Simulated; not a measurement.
# Cs3Se2O8H, a composed functional: a self-consistent calculation at fixed positions

Program: an electronic-structure code (development build), plane waves with its own PAW datasets. The cell is a slab in vacuum. It was generated, and needn't be a real material.

## Input

Lengths are in Å, energies in eV and positions fractional. Keys for the starting density, mixing and convergence are left out.

```yaml
crystal:
  lattice:
    - [8.584708, 0.0, 0.0]
    - [1.917845, 5.851712, 0.0]
    - [0.0, 0.0, 17.230162]
  atoms:
    - { symbol: Cs, position: [0.028338, 0.098611, 0.074238] }
    - { symbol: Cs, position: [0.468099, 0.383676, 0.141019] }
    - { symbol: Cs, position: [0.612008, 0.814677, 0.014141] }
    - { symbol: Se, position: [0.864519, 0.725123, 0.208073] }
    - { symbol: Se, position: [0.358223, 0.932137, 0.25346] }
    - { symbol: O, position: [0.388523, 0.931081, 0.155595] }
    - { symbol: O, position: [0.786535, 0.961567, 0.171548] }
    - { symbol: O, position: [0.840981, 0.716911, 0.297825] }
    - { symbol: O, position: [0.468894, 0.676004, 0.292911] }
    - { symbol: O, position: [0.083022, 0.662915, 0.194372] }
    - { symbol: O, position: [0.164039, 0.961405, 0.266787] }
    - { symbol: O, position: [0.82625, 0.52326, 0.161366] }
    - { symbol: O, position: [0.413024, 0.129377, 0.294823] }
    - { symbol: H, position: [0.117233, 0.825135, 0.226622] }
kpoints:
  mp_grid: { grid: [3, 3, 1], shift: [0.0, 0.0, 0.0] }
magnetization:
  spin_polarized: false
scf:
  occupations: { method: fermi_dirac }
  lower_state_search: "off"
hamiltonian:
  pseudopotentials: { kind: paw }
  xc: { exchange: { rpbe: 0.19, rpw86: 0.81 }, correlation: pbe }
basis:
  ecutwfc: 420
```

## Result

- Free energy: -32732.7091 eV per cell, -2338.0506 eV per atom (its zero depends on the PAW datasets)
- Energy extrapolated to zero smearing: -32732.6628 eV per cell
- Valence electrons: 108
- k-points at the start of the run: 5
- Spin: not polarised

Electrons near each atom are the smooth valence density's integral over a sphere (radii in Å: Cs 1.40, Se 1.40, O 0.95, H 0.66). The spheres may overlap, only waves up to 11 Å⁻¹ are summed, and the values aren't ionic charges.

| Atom | Electrons |
|---|---|
| Cs 1 | 6.65 |
| Cs 2 | 6.66 |
| Cs 3 | 6.65 |
| Se 4 | 18.85 |
| Se 5 | 18.06 |
| O 6 | 5.73 |
| O 7 | 5.95 |
| O 8 | 5.82 |
| O 9 | 5.62 |
| O 10 | 5.71 |
| O 11 | 5.85 |
| O 12 | 5.84 |
| O 13 | 5.76 |
| H 14 | 0.75 |

Long-wave Fourier components of the smooth valence density, as its integral over the cell times exp(-iG·r), in electrons:

| h k l | d, Å | Re | Im |
|---|---|---|---|
| 0 0 1 | 17.230 | 30.7 | -87.7 |
| 0 0 2 | 8.615 | -51.6 | -30.8 |
| 1 0 0 | 8.158 | -4.50 | 1.03 |
| 1 0 1 | 7.373 | -1.06 | 9.95 |
| 1 0 -1 | 7.373 | 5.39 | 6.20 |
| 1 0 2 | 5.923 | 8.44 | -0.41 |
| 1 0 -2 | 5.923 | -8.50 | 17.2 |
| 0 1 0 | 5.852 | 21.4 | 35.2 |
| 0 0 3 | 5.743 | -15.0 | 30.9 |
| 1 1 0 | 5.663 | -21.0 | -11.3 |
| 0 1 1 | 5.541 | 35.0 | -11.3 |
| 0 1 -1 | 5.541 | -26.7 | 22.1 |
| 1 1 1 | 5.380 | -10.6 | 16.0 |
| 1 1 -1 | 5.380 | 3.47 | -18.9 |

This state isn't known to be the ground state.
